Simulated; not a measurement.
# Li3Zn2Sn2Se8, a composed functional: a self-consistent calculation at fixed positions

Program: an electronic-structure code (development build), plane waves with its own PAW datasets. The cell is a crystal's, with a point defect. It was generated, and needn't be a real material.

## Input

Lengths are in Å, energies in eV and positions fractional. Keys for the starting density, mixing and convergence are left out.

```yaml
crystal:
  lattice:
    - [6.597147, -0.125759, 0.159329]
    - [-0.132259, 6.756813, 0.132096]
    - [0.19122, 0.15653, 8.377041]
  atoms:
    - { symbol: Li, position: [0.386248, 0.16935, 0.355551] }
    - { symbol: Li, position: [0.367468, 0.658208, 0.09976] }
    - { symbol: Li, position: [0.871723, 0.326783, 0.598055] }
    - { symbol: Zn, position: [0.367786, 0.667349, 0.592174] }
    - { symbol: Zn, position: [0.871516, 0.325305, 0.095408] }
    - { symbol: Sn, position: [0.858733, 0.831974, 0.353137] }
    - { symbol: Sn, position: [0.362345, 0.171293, 0.859476] }
    - { symbol: Se, position: [0.480803, 0.813121, 0.360085] }
    - { symbol: Se, position: [0.985372, 0.176767, 0.857386] }
    - { symbol: Se, position: [0.506031, 0.353737, 0.613989] }
    - { symbol: Se, position: [0.984759, 0.643983, 0.106055] }
    - { symbol: Se, position: [0.481117, 0.839823, 0.853048] }
    - { symbol: Se, position: [0.990132, 0.166757, 0.354194] }
    - { symbol: Se, position: [0.000413, 0.674139, 0.608735] }
    - { symbol: Se, position: [0.499848, 0.323437, 0.101814] }
kpoints:
  mp_grid: { grid: [3, 3, 2], shift: [0.0, 0.0, 0.0] }
magnetization:
  spin_polarized: false
scf:
  occupations: { method: gaussian, width: 0.0806 }
  lower_state_search: "off"
hamiltonian:
  pseudopotentials: { kind: paw }
  xc: { exchange: { rpw86: 0.28, b88: 0.72 }, correlation: lyp }
basis:
  ecutwfc: 420
```

## Result

- Free energy: -63282.5425 eV per cell, -4218.8362 eV per atom (its zero depends on the PAW datasets)
- Energy extrapolated to zero smearing: -63282.5310 eV per cell
- Valence electrons: 189
- k-points at the start of the run: 10
- Spin: not polarised

Electrons near each atom are the smooth valence density's integral over a sphere (radii in Å: Li 1.40, Zn 1.40, Sn 1.40, Se 1.40). The spheres may overlap, only waves up to 11 Å⁻¹ are summed, and the values aren't ionic charges.

| Atom | Electrons |
|---|---|
| Li 1 | 2.81 |
| Li 2 | 2.91 |
| Li 3 | 2.96 |
| Zn 4 | 11.54 |
| Zn 5 | 11.51 |
| Sn 6 | 12.40 |
| Sn 7 | 12.47 |
| Se 8 | 15.24 |
| Se 9 | 15.07 |
| Se 10 | 15.19 |
| Se 11 | 15.09 |
| Se 12 | 15.08 |
| Se 13 | 15.17 |
| Se 14 | 15.02 |
| Se 15 | 15.17 |

Long-wave Fourier components of the smooth valence density, as its integral over the cell times exp(-iG·r), in electrons:

| h k l | d, Å | Re | Im |
|---|---|---|---|
| 0 0 1 | 8.365 | -0.76 | -1.27 |
| 0 1 0 | 6.749 | -3.88 | -2.82 |
| 1 0 0 | 6.588 | -1.83 | -1.04 |
| 0 1 1 | 5.357 | 5.36 | -27.7 |
| 1 0 1 | 5.301 | 20.3 | -16.0 |
| 0 1 -1 | 5.154 | -5.46 | -26.0 |
| 1 0 -1 | 5.059 | -17.1 | 17.9 |
| 1 -1 0 | 4.811 | -4.63 | 1.68 |
| 1 1 0 | 4.623 | 3.71 | -4.87 |
| 1 -1 1 | 4.183 | -8.43 | -12.8 |
| 0 0 2 | 4.183 | 2.68 | -0.55 |
| 1 -1 -1 | 4.158 | -13.8 | -6.32 |
| 1 1 1 | 4.155 | -10.0 | -7.29 |
| 1 1 -1 | 3.946 | -13.9 | -9.34 |

This state isn't known to be the ground state.
